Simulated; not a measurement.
# Se4Nd2, RPBE: a self-consistent calculation at fixed positions

Program: an electronic-structure code (development build), plane waves with its own PAW datasets. The cell is a known structure type with other elements put in, then strained and with its atoms displaced. It was generated, and needn't be a real material.

## Input

Lengths are in Å, energies in eV and positions fractional. Keys for the starting density, mixing and convergence are left out.

```yaml
crystal:
  lattice:
    - [4.315205, 0.047798, -0.045838]
    - [0.047798, 4.26555, 0.007036]
    - [-0.091527, 0.014049, 8.535329]
  atoms:
    - { symbol: Se, position: [0.007988, 0.991051, 0.994719] }
    - { symbol: Se, position: [0.506388, 0.501261, 0.013563] }
    - { symbol: Nd, position: [0.040336, 0.538516, 0.281184], spin: 3.0 }
    - { symbol: Nd, position: [0.526768, 0.00206, 0.72483], spin: -3.0 }
    - { symbol: Se, position: [0.984644, 0.503131, 0.646886] }
    - { symbol: Se, position: [0.486561, 0.983745, 0.369519] }
kpoints:
  mp_grid: { grid: [4, 4, 2], shift: [0.5, 0.5, 0.0] }
magnetization:
  spin_polarized: true
scf:
  occupations: { method: fermi_dirac }
hamiltonian:
  pseudopotentials: { kind: paw }
  xc: rpbe
basis:
  ecutwfc: 420
```

## Result

- Free energy: -36591.9065 eV per cell, -6098.6511 eV per atom (its zero depends on the PAW datasets)
- Energy extrapolated to zero smearing: -36591.8193 eV per cell
- Valence electrons: 92
- k-points at the start of the run: 16
- Spin: collinear
- Total spin moment of the cell: about 0.0 μB

Electrons near each atom are the smooth valence density's integral over a sphere (radii in Å: Se 1.40, Nd 1.40). The spheres may overlap, only waves up to 11 Å⁻¹ are summed, and the values aren't ionic charges. The spin moments are the program's own, from other spheres that don't overlap.

| Atom | Electrons | Spin moment, μB |
|---|---|---|
| Se 1 | 14.85 | 0.01 |
| Se 2 | 14.85 | 0.00 |
| Nd 3 | 11.47 | 3.15 |
| Nd 4 | 11.45 | -3.17 |
| Se 5 | 15.08 | 0.04 |
| Se 6 | 15.10 | -0.03 |

Long-wave Fourier components of the smooth valence density, as its integral over the cell times exp(-iG·r), in electrons:

| h k l | d, Å | Re | Im |
|---|---|---|---|
| 0 0 1 | 8.534 | 6.29 | 0.31 |
| 1 0 0 | 4.314 | -0.19 | -0.75 |
| 0 0 2 | 4.267 | 4.07 | -0.23 |
| 0 1 0 | 4.265 | 0.18 | 4.54 |
| 1 0 -1 | 3.883 | 5.99 | -4.25 |
| 0 1 1 | 3.821 | 2.17 | -1.94 |
| 1 0 1 | 3.817 | -4.43 | 4.45 |
| 0 1 -1 | 3.809 | -3.49 | 0.73 |
| 1 1 0 | 3.067 | -12.5 | 1.05 |
| 1 0 -2 | 3.067 | -4.92 | 14.7 |
| 0 1 2 | 3.022 | 0.42 | 18.7 |
| 0 1 -2 | 3.011 | 3.56 | -20.3 |
| 1 0 2 | 3.002 | 1.25 | -14.2 |
| 1 -1 0 | 2.999 | -13.1 | -1.49 |

This state isn't known to be the ground state. An open f shell has many self-consistent states, and a run often ends in a higher one.
